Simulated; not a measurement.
# ClSb3Se4, a composed functional: a self-consistent calculation at fixed positions

Program: an electronic-structure code (development build), plane waves with its own PAW datasets. The system is an isolated atom, molecule or cluster in a periodic box.

## Input

Lengths are in Å, energies in eV and positions fractional. Keys for the starting density, mixing and convergence are left out.

```yaml
crystal:
  lattice:
    - [17.439167, 0.0, 0.0]
    - [0.0, 17.439167, 0.0]
    - [0.0, 0.0, 17.439167]
  atoms:
    - { symbol: Cl, position: [0.5, 0.5, 0.5] }
    - { symbol: Sb, position: [0.570191212, 0.385580906, 0.600815807] }
    - { symbol: Se, position: [0.662426091, 0.5, 0.651843356] }
    - { symbol: Sb, position: [0.570191212, 0.614419094, 0.600815807] }
    - { symbol: Se, position: [0.666593588, 0.385580906, 0.4687169] }
    - { symbol: Se, position: [0.662426091, 0.728838188, 0.651843356] }
    - { symbol: Se, position: [0.666593588, 0.614419094, 0.4687169] }
    - { symbol: Sb, position: [0.758828468, 0.5, 0.519744449] }
kpoints:
  mp_grid: { grid: [1, 1, 1], shift: [0.0, 0.0, 0.0] }
magnetization:
  spin_polarized: false
scf:
  occupations: { method: fermi_dirac }
  lower_state_search: "off"
hamiltonian:
  pseudopotentials: { kind: paw }
  xc: { exchange: { pbe: 0.44, slater: 0.56 }, correlation: pbesol }
basis:
  ecutwfc: 420
```

## Result

- Free energy: -41807.8050 eV per cell, -5225.9756 eV per atom (its zero depends on the PAW datasets)
- Energy extrapolated to zero smearing: -41807.7070 eV per cell
- Valence electrons: 116
- k-points at the start of the run: 1
- Spin: not polarised

Electrons near each atom are the smooth valence density's integral over a sphere (radii in Å: Cl 1.28, Sb 1.40, Se 1.40). The spheres may overlap, only waves up to 11 Å⁻¹ are summed, and the values aren't ionic charges.

| Atom | Electrons |
|---|---|
| Cl 1 | 6.06 |
| Sb 2 | 12.79 |
| Se 3 | 14.87 |
| Sb 4 | 12.86 |
| Se 5 | 14.76 |
| Se 6 | 14.70 |
| Se 7 | 14.77 |
| Sb 8 | 12.88 |

Long-wave Fourier components of the smooth valence density, as its integral over the cell times exp(-iG·r), in electrons:

| h k l | d, Å | Re | Im |
|---|---|---|---|
| 0 0 1 | 17.439 | -94.3 | 38.7 |
| 0 1 0 | 17.439 | -85.2 | 15.9 |
| 1 0 0 | 17.439 | -64.9 | 81.5 |
| 0 1 1 | 12.331 | 58.8 | -33.3 |
| 0 1 -1 | 12.331 | 84.4 | 15.2 |
| 1 0 1 | 12.331 | 26.2 | -91.3 |
| 1 0 -1 | 12.331 | 77.1 | -40.6 |
| 1 1 0 | 12.331 | 33.2 | -67.0 |
| 1 -1 0 | 12.331 | 59.8 | -50.6 |
| 1 1 1 | 10.069 | -8.53 | 59.6 |
| 1 1 -1 | 10.069 | -52.3 | 48.5 |
| 1 -1 1 | 10.069 | -37.0 | 71.7 |
| 1 -1 -1 | 10.069 | -54.2 | 17.7 |
| 0 0 2 | 8.720 | 46.2 | -46.6 |

This state isn't known to be the ground state.
